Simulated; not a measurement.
# O7I4Bi4Ba4, PBEsol: a self-consistent calculation at fixed positions

Program: an electronic-structure code (development build), plane waves with its own PAW datasets. The cell is a crystal's, with a point defect. It was generated, and needn't be a real material. It carries a charge of +1 e.

## Input

Lengths are in Å, energies in eV and positions fractional. Keys for the starting density, mixing and convergence are left out.

```yaml
crystal:
  lattice:
    - [6.047613, -0.072835, 0.032481]
    - [3.076967, -7.095729, -5.909182]
    - [-3.139481, 7.007873, -5.835847]
  atoms:
    - { symbol: O, position: [0.264821, 0.006378, 0.016815] }
    - { symbol: O, position: [0.235786, 0.510299, 0.498833] }
    - { symbol: O, position: [0.748001, 0.233888, 0.243888] }
    - { symbol: O, position: [0.74299, 0.758125, 0.746058] }
    - { symbol: O, position: [0.720813, 0.026459, 0.02068] }
    - { symbol: O, position: [0.723691, 0.49379, 0.492038] }
    - { symbol: O, position: [0.275269, 0.73703, 0.742285] }
    - { symbol: I, position: [0.753014, 0.615268, 0.131722] }
    - { symbol: I, position: [0.74831, 0.136936, 0.634523] }
    - { symbol: I, position: [0.268706, 0.887175, 0.376804] }
    - { symbol: I, position: [0.274472, 0.365532, 0.875132] }
    - { symbol: Bi, position: [0.05661, 0.311586, 0.440075] }
    - { symbol: Bi, position: [0.050921, 0.809548, 0.939387] }
    - { symbol: Bi, position: [0.930626, 0.18003, 0.058309] }
    - { symbol: Bi, position: [0.913079, 0.689757, 0.539926] }
    - { symbol: Ba, position: [0.388785, 0.47565, 0.269783] }
    - { symbol: Ba, position: [0.365001, 0.998832, 0.782226] }
    - { symbol: Ba, position: [0.616906, 0.037106, 0.217514] }
    - { symbol: Ba, position: [0.588822, 0.545843, 0.753179] }
kpoints:
  mp_grid: { grid: [3, 2, 2], shift: [0.0, 0.0, 0.5] }
magnetization:
  spin_polarized: false
scf:
  occupations: { method: fermi_dirac }
  lower_state_search: "off"
hamiltonian:
  pseudopotentials: { kind: paw }
  xc: pbesol
total_charge: 1
basis:
  ecutwfc: 420
```

## Result

- Free energy: -106094.0137 eV per cell, -5583.8955 eV per atom (its zero depends on the PAW datasets)
- Energy extrapolated to zero smearing: -106093.9470 eV per cell
- Valence electrons: 209
- k-points at the start of the run: 6
- Spin: not polarised

Electrons near each atom are the smooth valence density's integral over a sphere (radii in Å: O 0.95, I 1.40, Bi 1.40, Ba 1.40). The spheres may overlap, only waves up to 11 Å⁻¹ are summed, and the values aren't ionic charges.

| Atom | Electrons |
|---|---|
| O 1 | 5.59 |
| O 2 | 5.56 |
| O 3 | 5.65 |
| O 4 | 5.55 |
| O 5 | 5.67 |
| O 6 | 5.54 |
| O 7 | 5.58 |
| I 8 | 15.09 |
| I 9 | 15.07 |
| I 10 | 15.07 |
| I 11 | 15.10 |
| Bi 12 | 12.61 |
| Bi 13 | 12.54 |
| Bi 14 | 12.73 |
| Bi 15 | 12.56 |
| Ba 16 | 7.40 |
| Ba 17 | 7.40 |
| Ba 18 | 7.65 |
| Ba 19 | 7.51 |

Long-wave Fourier components of the smooth valence density, as the integral over the cell of the density times exp(-iG·r), in electrons:

| h k l | d, Å | Re | Im |
|---|---|---|---|
| 0 1 0 | 9.072 | 1.17 | 1.34 |
| 0 0 1 | 8.938 | 1.82 | 3.14 |
| 0 1 -1 | 7.013 | 23.2 | -2.60 |
| 0 1 1 | 5.872 | 7.95 | -3.56 |
| 1 1 -1 | 5.602 | 22.4 | 7.51 |
| 1 0 0 | 5.504 | 15.3 | 7.84 |
| 1 0 -1 | 5.400 | -9.71 | 3.16 |
| 1 1 0 | 5.352 | 5.55 | -1.27 |
| 0 2 0 | 4.536 | -3.00 | -8.68 |
| 0 0 2 | 4.469 | 13.1 | 1.09 |
| 0 2 -1 | 4.367 | 2.17 | 7.93 |
| 0 1 -2 | 4.321 | 1.60 | -0.50 |
| 1 2 -1 | 4.314 | 6.94 | 6.79 |
| 1 1 -2 | 4.309 | -9.45 | 3.05 |

This state isn't known to be the ground state.
